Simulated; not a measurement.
# S8O8, r2SCAN: a self-consistent calculation at fixed positions

Program: an electronic-structure code (development build), plane waves with its own PAW datasets. The cell is a known structure type with other elements put in, then strained and with its atoms displaced. It was generated, and needn't be a real material.

## Input

Lengths are in Å, energies in eV and positions fractional. Keys for the starting density, mixing and convergence are left out.

```yaml
crystal:
  lattice:
    - [5.687468, 0.002836, -0.007966]
    - [0.005514, 11.136608, -0.021101]
    - [-0.482078, -0.00753, 3.840076]
  atoms:
    - { symbol: S, position: [0.226147, 0.042432, 0.817715] }
    - { symbol: S, position: [0.811771, 0.55138, 0.718115] }
    - { symbol: S, position: [0.784836, 0.948022, 0.181735] }
    - { symbol: S, position: [0.211923, 0.450713, 0.312153] }
    - { symbol: O, position: [0.684372, 0.155257, 0.849322] }
    - { symbol: O, position: [0.332487, 0.633765, 0.667941] }
    - { symbol: O, position: [0.338808, 0.863379, 0.176549] }
    - { symbol: O, position: [0.672659, 0.348882, 0.337705] }
    - { symbol: O, position: [0.060969, 0.15662, 0.455888] }
    - { symbol: O, position: [0.975556, 0.643257, 0.002206] }
    - { symbol: O, position: [0.949044, 0.856558, 0.526938] }
    - { symbol: O, position: [0.049856, 0.348005, 0.988432] }
    - { symbol: S, position: [0.410352, 0.139791, 0.048148] }
    - { symbol: S, position: [0.590995, 0.646617, 0.441827] }
    - { symbol: S, position: [0.594467, 0.853296, 0.949485] }
    - { symbol: S, position: [0.392751, 0.367084, 0.554234] }
kpoints:
  mp_grid: { grid: [3, 2, 5], shift: [0.0, 0.0, 0.5] }
magnetization:
  spin_polarized: false
scf:
  occupations: { method: fermi_dirac }
  lower_state_search: "off"
hamiltonian:
  pseudopotentials: { kind: paw }
  xc: r2scan
basis:
  ecutwfc: 500
```

## Result

- Free energy: -11759.8338 eV per cell, -734.9896 eV per atom (its zero depends on the PAW datasets)
- Energy extrapolated to zero smearing: -11759.5365 eV per cell
- Valence electrons: 96
- k-points at the start of the run: 16
- Spin: not polarised

Electrons near each atom are the smooth valence density's integral over a sphere (radii in Å: S 1.32, O 0.95). The spheres may overlap, only waves up to 11 Å⁻¹ are summed, and the values aren't ionic charges.

| Atom | Electrons |
|---|---|
| S 1 | 5.84 |
| S 2 | 5.89 |
| S 3 | 6.00 |
| S 4 | 6.21 |
| O 5 | 5.39 |
| O 6 | 5.43 |
| O 7 | 5.46 |
| O 8 | 5.35 |
| O 9 | 5.28 |
| O 10 | 5.51 |
| O 11 | 5.40 |
| O 12 | 5.38 |
| S 13 | 6.03 |
| S 14 | 5.68 |
| S 15 | 6.12 |
| S 16 | 6.15 |

Long-wave Fourier components of the smooth valence density, as its integral over the cell times exp(-iG·r), in electrons:

| h k l | d, Å | Re | Im |
|---|---|---|---|
| 0 1 0 | 11.136 | -0.45 | -0.48 |
| 1 0 0 | 5.642 | 0.10 | -1.28 |
| 0 2 0 | 5.568 | -0.76 | 0.67 |
| 1 1 0 | 5.034 | -3.60 | 0.41 |
| 1 -1 0 | 5.032 | 1.25 | 1.58 |
| 1 2 0 | 3.964 | 0.70 | -2.72 |
| 1 -2 0 | 3.962 | 2.26 | -1.93 |
| 0 0 1 | 3.839 | 1.26 | -0.41 |
| 0 3 0 | 3.712 | -0.31 | 4.09 |
| 0 1 -1 | 3.634 | 8.16 | 1.30 |
| 0 1 1 | 3.626 | 5.43 | -1.76 |
| 1 0 -1 | 3.378 | 0.80 | 0.28 |
| 1 1 -1 | 3.236 | -14.3 | -0.12 |
| 1 -1 -1 | 3.229 | -18.8 | -0.37 |

This state isn't known to be the ground state.
